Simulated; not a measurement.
# F8Cs2As, PBE: a self-consistent calculation at fixed positions

Program: an electronic-structure code (development build), plane waves with its own PAW datasets. The cell is a crystal's, with a point defect. It was generated, and needn't be a real material.

## Input

Lengths are in Å, energies in eV and positions fractional. Keys for the starting density, mixing and convergence are left out.

```yaml
crystal:
  lattice:
    - [6.477228, -0.080613, -0.057102]
    - [-0.059541, 4.800953, -0.000705]
    - [-3.181068, 0.037602, 8.057361]
  atoms:
    - { symbol: F, position: [0.522937, 0.950718, 0.696405] }
    - { symbol: F, position: [0.452885, 0.451023, 0.293296] }
    - { symbol: Cs, position: [0.095239, 0.802299, 0.768519] }
    - { symbol: Cs, position: [0.898995, 0.274198, 0.219225] }
    - { symbol: F, position: [0.492362, 0.349735, 0.869715] }
    - { symbol: F, position: [0.495616, 0.882383, 0.119447] }
    - { symbol: As, position: [0.525106, 0.293796, 0.684623] }
    - { symbol: F, position: [0.845024, 0.313453, 0.827513] }
    - { symbol: F, position: [0.156795, 0.812459, 0.177143] }
    - { symbol: F, position: [0.232512, 0.292783, 0.588026] }
    - { symbol: F, position: [0.765054, 0.762738, 0.405981] }
kpoints:
  mp_grid: { grid: [3, 4, 3], shift: [0.0, 0.5, 0.0] }
magnetization:
  spin_polarized: false
scf:
  occupations: { method: fermi_dirac }
  lower_state_search: "off"
hamiltonian:
  pseudopotentials: { kind: paw }
  xc: pbe
basis:
  ecutwfc: 420
```

## Result

- Free energy: -22660.1571 eV per cell, -2060.0143 eV per atom (its zero depends on the PAW datasets)
- Energy extrapolated to zero smearing: -22659.8653 eV per cell
- Valence electrons: 89
- k-points at the start of the run: 18
- Spin: not polarised

Electrons near each atom are the smooth valence density's integral over a sphere (radii in Å: F 0.96, Cs 1.40, As 1.40). The spheres may overlap, only waves up to 11 Å⁻¹ are summed, and the values aren't ionic charges.

| Atom | Electrons |
|---|---|
| F 1 | 6.82 |
| F 2 | 6.37 |
| Cs 3 | 6.69 |
| Cs 4 | 6.68 |
| F 5 | 6.76 |
| F 6 | 6.40 |
| As 7 | 15.95 |
| F 8 | 6.66 |
| F 9 | 6.44 |
| F 10 | 6.75 |
| F 11 | 6.45 |

Long-wave Fourier components of the smooth valence density, as its integral over the cell times exp(-iG·r), in electrons:

| h k l | d, Å | Re | Im |
|---|---|---|---|
| 0 0 1 | 8.029 | -2.86 | 12.3 |
| 1 0 -1 | 6.009 | 3.26 | 11.4 |
| 1 0 0 | 6.003 | -19.5 | 0.76 |
| 0 1 0 | 4.800 | -2.67 | -12.6 |
| 1 0 -2 | 4.129 | 21.2 | -9.17 |
| 1 0 1 | 4.122 | 1.62 | -11.0 |
| 0 1 -1 | 4.121 | -17.8 | 3.91 |
| 0 1 1 | 4.119 | 23.2 | 2.67 |
| 0 0 2 | 4.014 | -28.7 | -9.22 |
| 1 -1 -1 | 3.793 | -30.0 | 4.37 |
| 1 -1 0 | 3.792 | -0.85 | -12.1 |
| 1 1 -1 | 3.709 | 24.7 | -6.73 |
| 1 1 0 | 3.707 | 5.36 | 10.1 |
| 2 0 -1 | 3.238 | 3.10 | -8.14 |

This state isn't known to be the ground state.
